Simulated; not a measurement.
# CsF6Pb, a composed functional: a self-consistent calculation at fixed positions

Program: an electronic-structure code (development build), plane waves with its own PAW datasets. The cell is a crystal's, with a point defect. It was generated, and needn't be a real material.

## Input

Lengths are in Å, energies in eV and positions fractional. Keys for the starting density, mixing and convergence are left out.

```yaml
crystal:
  lattice:
    - [4.206087, 2.491377, 2.794528]
    - [-4.01096, 2.313701, 2.661481]
    - [-0.056308, -4.75436, 2.6859]
  atoms:
    - { symbol: Cs, position: [0.501131, 0.496967, 0.505395] }
    - { symbol: F, position: [0.713943, 0.792257, 0.103988] }
    - { symbol: F, position: [0.106657, 0.723205, 0.794659] }
    - { symbol: Pb, position: [0.785378, 0.084417, 0.718265] }
    - { symbol: F, position: [0.271983, 0.207297, 0.876886] }
    - { symbol: F, position: [0.920664, 0.279568, 0.232719] }
    - { symbol: F, position: [0.211303, 0.892206, 0.278534] }
    - { symbol: F, position: [0.989998, 0.005828, 0.989394] }
kpoints:
  mp_grid: { grid: [3, 4, 4], shift: [0.5, 0.0, 0.0] }
magnetization:
  spin_polarized: false
scf:
  occupations: { method: fermi_dirac }
  lower_state_search: "off"
hamiltonian:
  pseudopotentials: { kind: paw }
  xc: { exchange: r2scan, correlation: pbe }
basis:
  ecutwfc: 500
```

## Result

- Free energy: -22451.0739 eV per cell, -2806.3842 eV per atom (its zero depends on the PAW datasets)
- Energy extrapolated to zero smearing: -22450.8744 eV per cell
- Valence electrons: 65
- k-points at the start of the run: 26
- Spin: not polarised

Electrons near each atom are the smooth valence density's integral over a sphere (radii in Å: Cs 1.40, F 0.96, Pb 1.40). The spheres may overlap, only waves up to 11 Å⁻¹ are summed, and the values aren't ionic charges.

| Atom | Electrons |
|---|---|
| Cs 1 | 6.69 |
| F 2 | 6.54 |
| F 3 | 6.51 |
| Pb 4 | 12.04 |
| F 5 | 6.56 |
| F 6 | 6.54 |
| F 7 | 6.50 |
| F 8 | 6.66 |

Long-wave Fourier components of the smooth valence density, as its integral over the cell times exp(-iG·r), in electrons:

| h k l | d, Å | Re | Im |
|---|---|---|---|
| 1 0 0 | 5.511 | 12.8 | 3.59 |
| 0 0 1 | 5.343 | 9.51 | 5.01 |
| 0 1 0 | 5.245 | 15.9 | -1.62 |
| 1 0 -1 | 4.202 | 10.8 | -1.11 |
| 1 -1 0 | 4.104 | 7.79 | 4.91 |
| 0 1 -1 | 4.048 | 5.73 | -2.00 |
| 1 1 0 | 3.554 | 13.0 | 1.97 |
| 1 0 1 | 3.552 | 9.36 | -0.61 |
| 0 1 1 | 3.498 | 13.1 | 4.77 |
| 1 1 -1 | 3.287 | 11.1 | -1.89 |
| 1 -1 -1 | 3.271 | 10.5 | -0.56 |
| 1 -1 1 | 3.238 | 7.91 | 0.72 |
| 2 0 0 | 2.755 | -9.08 | -0.57 |
| 1 1 1 | 2.713 | -22.5 | 1.33 |

This state isn't known to be the ground state.
